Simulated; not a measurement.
# P4Pr2, PBE: a self-consistent calculation at fixed positions

Program: an electronic-structure code (development build), plane waves with its own PAW datasets. The cell is a known structure type with other elements put in, at an estimated volume. It was generated, and needn't be a real material.

## Input

Lengths are in Å, energies in eV and positions fractional. Keys for the starting density, mixing and convergence are left out.

```yaml
crystal:
  lattice:
    - [0.0, 4.055599, 4.055599]
    - [4.055599, 0.0, 4.055599]
    - [4.055599, 4.055599, 0.0]
  atoms:
    - { symbol: P, position: [0.625, 0.625, 0.625] }
    - { symbol: P, position: [0.125, 0.625, 0.625] }
    - { symbol: P, position: [0.625, 0.625, 0.125] }
    - { symbol: P, position: [0.625, 0.125, 0.625] }
    - { symbol: Pr, position: [0.0, 0.0, 0.0] }
    - { symbol: Pr, position: [0.25, 0.25, 0.25] }
kpoints:
  mp_grid: { grid: [4, 4, 4], shift: [0.0, 0.0, 0.0] }
magnetization:
  spin_polarized: false
scf:
  occupations: { method: fermi_dirac }
  lower_state_search: "off"
hamiltonian:
  pseudopotentials: { kind: paw }
  xc: pbe
basis:
  ecutwfc: 420
```

## Result

- Free energy: -16892.8902 eV per cell, -2815.4817 eV per atom (its zero depends on the PAW datasets)
- Energy extrapolated to zero smearing: -16892.4325 eV per cell
- Valence electrons: 46
- k-points at the start of the run: 8
- Spin: not polarised

Electrons near each atom are the smooth valence density's integral over a sphere (radii in Å: P 1.39, Pr 1.40). The spheres may overlap, only waves up to 11 Å⁻¹ are summed, and the values aren't ionic charges.

| Atom | Electrons |
|---|---|
| P 1 | 4.19 |
| P 2 | 4.19 |
| P 3 | 4.19 |
| P 4 | 4.19 |
| Pr 5 | 10.41 |
| Pr 6 | 10.41 |

Long-wave Fourier components of the smooth valence density, as its integral over the cell times exp(-iG·r), in electrons:

| h k l | d, Å | Re | Im |
|---|---|---|---|
| 0 0 1 | 4.683 | 4.16 | -4.16 |
| 0 1 0 | 4.683 | 4.16 | -4.16 |
| 1 0 0 | 4.683 | 4.16 | -4.16 |
| 1 1 1 | 4.683 | 4.16 | 4.16 |
| 0 1 -1 | 2.868 | 10.3 | 0.00 |
| 1 0 -1 | 2.868 | 10.3 | 0.00 |
| 1 1 2 | 2.868 | 10.3 | 0.00 |
| 1 2 1 | 2.868 | 10.3 | 0.00 |
| 1 -1 0 | 2.868 | 10.3 | 0.00 |
| 2 1 1 | 2.868 | 10.3 | 0.00 |
| 0 1 2 | 2.446 | 5.40 | 5.40 |
| 0 2 1 | 2.446 | 5.40 | 5.40 |
| 1 0 2 | 2.446 | 5.40 | 5.40 |
| 1 1 -1 | 2.446 | 5.40 | -5.40 |

This state isn't known to be the ground state.
